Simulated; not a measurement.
# Al2Ba5, PBE: a self-consistent calculation at fixed positions

Program: an electronic-structure code (development build), plane waves with its own PAW datasets. The system is an isolated atom, molecule or cluster in a periodic box.

## Input

Lengths are in Å, energies in eV and positions fractional. Keys for the starting density, mixing and convergence are left out.

```yaml
crystal:
  lattice:
    - [20.847955, 0.0, 0.0]
    - [0.0, 20.847955, 0.0]
    - [0.0, 0.0, 20.847955]
  atoms:
    - { symbol: Al, position: [0.5, 0.5, 0.5] }
    - { symbol: Al, position: [0.5, 0.61465199, 0.5] }
    - { symbol: Ba, position: [0.595759642, 0.557325995, 0.384263858] }
    - { symbol: Ba, position: [0.5, 0.392391172, 0.384263858] }
    - { symbol: Ba, position: [0.404240358, 0.557325995, 0.384263858] }
    - { symbol: Ba, position: [0.595759642, 0.276491027, 0.5] }
    - { symbol: Ba, position: [0.5, 0.392391172, 0.615736142] }
kpoints:
  mp_grid: { grid: [1, 1, 1], shift: [0.0, 0.0, 0.0] }
magnetization:
  spin_polarized: false
scf:
  occupations: { method: fermi_dirac }
  lower_state_search: "off"
hamiltonian:
  pseudopotentials: { kind: paw }
  xc: pbe
basis:
  ecutwfc: 420
```

## Result

- Free energy: -30815.2701 eV per cell, -4402.1814 eV per atom (its zero depends on the PAW datasets)
- Energy extrapolated to zero smearing: -30815.0010 eV per cell
- Valence electrons: 56
- k-points at the start of the run: 1
- Spin: not polarised

Electrons near each atom are the smooth valence density's integral over a sphere (radii in Å: Al 1.40, Ba 1.40). The spheres may overlap, only waves up to 11 Å⁻¹ are summed, and the values aren't ionic charges.

| Atom | Electrons |
|---|---|
| Al 1 | 2.01 |
| Al 2 | 1.86 |
| Ba 3 | 7.35 |
| Ba 4 | 7.36 |
| Ba 5 | 7.35 |
| Ba 6 | 7.30 |
| Ba 7 | 7.32 |

Long-wave Fourier components of the smooth valence density, as its integral over the cell times exp(-iG·r), in electrons:

| h k l | d, Å | Re | Im |
|---|---|---|---|
| 0 0 1 | 20.848 | -44.7 | -12.8 |
| 0 1 0 | 20.848 | -40.0 | -12.8 |
| 1 0 0 | 20.848 | -49.4 | 5.53 |
| 0 1 1 | 14.742 | 35.1 | 22.9 |
| 0 1 -1 | 14.742 | 26.6 | -0.52 |
| 1 0 1 | 14.742 | 39.4 | 5.04 |
| 1 0 -1 | 14.742 | 39.4 | -15.7 |
| 1 1 0 | 14.742 | 40.9 | 11.0 |
| 1 -1 0 | 14.742 | 30.4 | -12.9 |
| 1 1 1 | 12.037 | -36.1 | -18.7 |
| 1 1 -1 | 12.037 | -29.1 | 0.26 |
| 1 -1 1 | 12.037 | -19.0 | 1.55 |
| 1 -1 -1 | 12.037 | -25.9 | 20.5 |
| 0 0 2 | 10.424 | 18.8 | 17.5 |

This state isn't known to be the ground state.
